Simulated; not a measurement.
# TlBiS2, BLYP: a self-consistent calculation at fixed positions

Program: an electronic-structure code (development build), plane waves with its own PAW datasets. The cell is strained, with displaced atoms. It was generated, and needn't be a real material.

## Input

Lengths are in Å, energies in eV and positions fractional. Keys for the starting density, mixing and convergence are left out.

```yaml
crystal:
  lattice:
    - [2.059981, 3.49358, -0.004624]
    - [-1.994371, 3.4557, -0.041016]
    - [0.042778, -2.363236, 7.013173]
  atoms:
    - { symbol: Tl, position: [0.503264, 0.493748, 0.507867] }
    - { symbol: Bi, position: [0.017002, 0.963545, 0.018641] }
    - { symbol: S, position: [0.264853, 0.236805, 0.791275] }
    - { symbol: S, position: [0.733739, 0.758336, 0.206921] }
kpoints:
  mp_grid: { grid: [5, 5, 3], shift: [0.5, 0.0, 0.5] }
magnetization:
  spin_polarized: false
scf:
  occupations: { method: fermi_dirac }
  lower_state_search: "off"
hamiltonian:
  pseudopotentials: { kind: paw }
  xc: blyp
basis:
  ecutwfc: 420
```

## Result

- Free energy: -25711.5300 eV per cell, -6427.8825 eV per atom (its zero depends on the PAW datasets)
- Energy extrapolated to zero smearing: -25711.5295 eV per cell
- Valence electrons: 40
- k-points at the start of the run: 38
- Spin: not polarised

Electrons near each atom are the smooth valence density's integral over a sphere (radii in Å: Tl 1.40, Bi 1.40, S 1.32). The spheres may overlap, only waves up to 11 Å⁻¹ are summed, and the values aren't ionic charges.

| Atom | Electrons |
|---|---|
| Tl 1 | 11.22 |
| Bi 2 | 12.77 |
| S 3 | 5.32 |
| S 4 | 5.42 |

Long-wave Fourier components of the smooth valence density, as its integral over the cell times exp(-iG·r), in electrons:

| h k l | d, Å | Re | Im |
|---|---|---|---|
| 0 0 1 | 6.997 | 4.29 | -0.90 |
| 0 0 2 | 3.498 | 11.0 | -2.93 |
| 1 0 0 | 3.487 | 0.34 | -0.78 |
| 1 1 -1 | 3.435 | -0.74 | 1.52 |
| 0 1 0 | 3.414 | 1.24 | 1.68 |
| 1 0 -1 | 3.337 | 10.1 | 0.32 |
| 0 1 -1 | 3.319 | 9.86 | 3.54 |
| 1 1 0 | 3.285 | 9.92 | 1.07 |
| 1 0 1 | 2.942 | 19.2 | -2.11 |
| 1 1 -2 | 2.915 | 18.3 | 3.42 |
| 0 1 1 | 2.866 | 18.9 | 0.85 |
| 0 1 -2 | 2.706 | -2.29 | 2.29 |
| 1 0 -2 | 2.690 | -1.02 | 0.42 |
| 1 1 1 | 2.659 | -0.40 | 0.18 |

This state isn't known to be the ground state.
